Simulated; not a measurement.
# Rb3F6Hf, r2SCAN: a self-consistent calculation at fixed positions

Program: an electronic-structure code (development build), plane waves with its own PAW datasets. The cell is a known structure type with other elements put in, at an estimated volume. It was generated, and needn't be a real material.

## Input

Lengths are in Å, energies in eV and positions fractional. Keys for the starting density, mixing and convergence are left out.

```yaml
crystal:
  lattice:
    - [0.0, 4.771978, 4.771978]
    - [4.771978, 0.0, 4.771978]
    - [4.771978, 4.771978, 0.0]
  atoms:
    - { symbol: Rb, position: [0.25, 0.25, 0.25] }
    - { symbol: Rb, position: [0.75, 0.75, 0.75] }
    - { symbol: Rb, position: [0.5, 0.5, 0.5] }
    - { symbol: F, position: [0.8, 0.2, 0.2] }
    - { symbol: F, position: [0.2, 0.8, 0.2] }
    - { symbol: F, position: [0.2, 0.8, 0.8] }
    - { symbol: F, position: [0.8, 0.2, 0.8] }
    - { symbol: F, position: [0.2, 0.2, 0.8] }
    - { symbol: F, position: [0.8, 0.8, 0.2] }
    - { symbol: Hf, position: [0.0, 0.0, 0.0] }
kpoints:
  mp_grid: { grid: [3, 3, 3], shift: [0.0, 0.0, 0.0] }
magnetization:
  spin_polarized: false
scf:
  occupations: { method: fermi_dirac }
  lower_state_search: "off"
hamiltonian:
  pseudopotentials: { kind: paw }
  xc: r2scan
basis:
  ecutwfc: 500
```

## Result

- Free energy: -30439.4773 eV per cell, -3043.9477 eV per atom (its zero depends on the PAW datasets)
- Energy extrapolated to zero smearing: -30439.4612 eV per cell
- Valence electrons: 95
- k-points at the start of the run: 4
- Spin: not polarised

Electrons near each atom are the smooth valence density's integral over a sphere (radii in Å: Rb 1.40, F 0.96, Hf 1.40). The spheres may overlap, only waves up to 11 Å⁻¹ are summed, and the values aren't ionic charges.

| Atom | Electrons |
|---|---|
| Rb 1 | 7.43 |
| Rb 2 | 7.43 |
| Rb 3 | 7.47 |
| F 4 | 6.81 |
| F 5 | 6.81 |
| F 6 | 6.81 |
| F 7 | 6.81 |
| F 8 | 6.81 |
| F 9 | 6.81 |
| Hf 10 | 25.36 |

Long-wave Fourier components of the smooth valence density, as its integral over the cell times exp(-iG·r), in electrons:

| h k l | d, Å | Re | Im |
|---|---|---|---|
| 0 0 1 | 5.510 | 27.8 | 0.00 |
| 0 1 0 | 5.510 | 27.8 | 0.00 |
| 1 0 0 | 5.510 | 27.8 | 0.00 |
| 1 1 1 | 5.510 | 27.8 | 0.00 |
| 0 1 1 | 4.772 | 30.6 | 0.00 |
| 1 0 1 | 4.772 | 30.6 | 0.00 |
| 1 1 0 | 4.772 | 30.6 | 0.00 |
| 0 1 -1 | 3.374 | 25.6 | 0.00 |
| 1 0 -1 | 3.374 | 25.6 | 0.00 |
| 1 1 2 | 3.374 | 25.6 | 0.00 |
| 1 2 1 | 3.374 | 25.6 | 0.00 |
| 1 -1 0 | 3.374 | 25.6 | 0.00 |
| 2 1 1 | 3.374 | 25.6 | 0.00 |
| 0 1 2 | 2.878 | 10.9 | 0.00 |

This state isn't known to be the ground state.
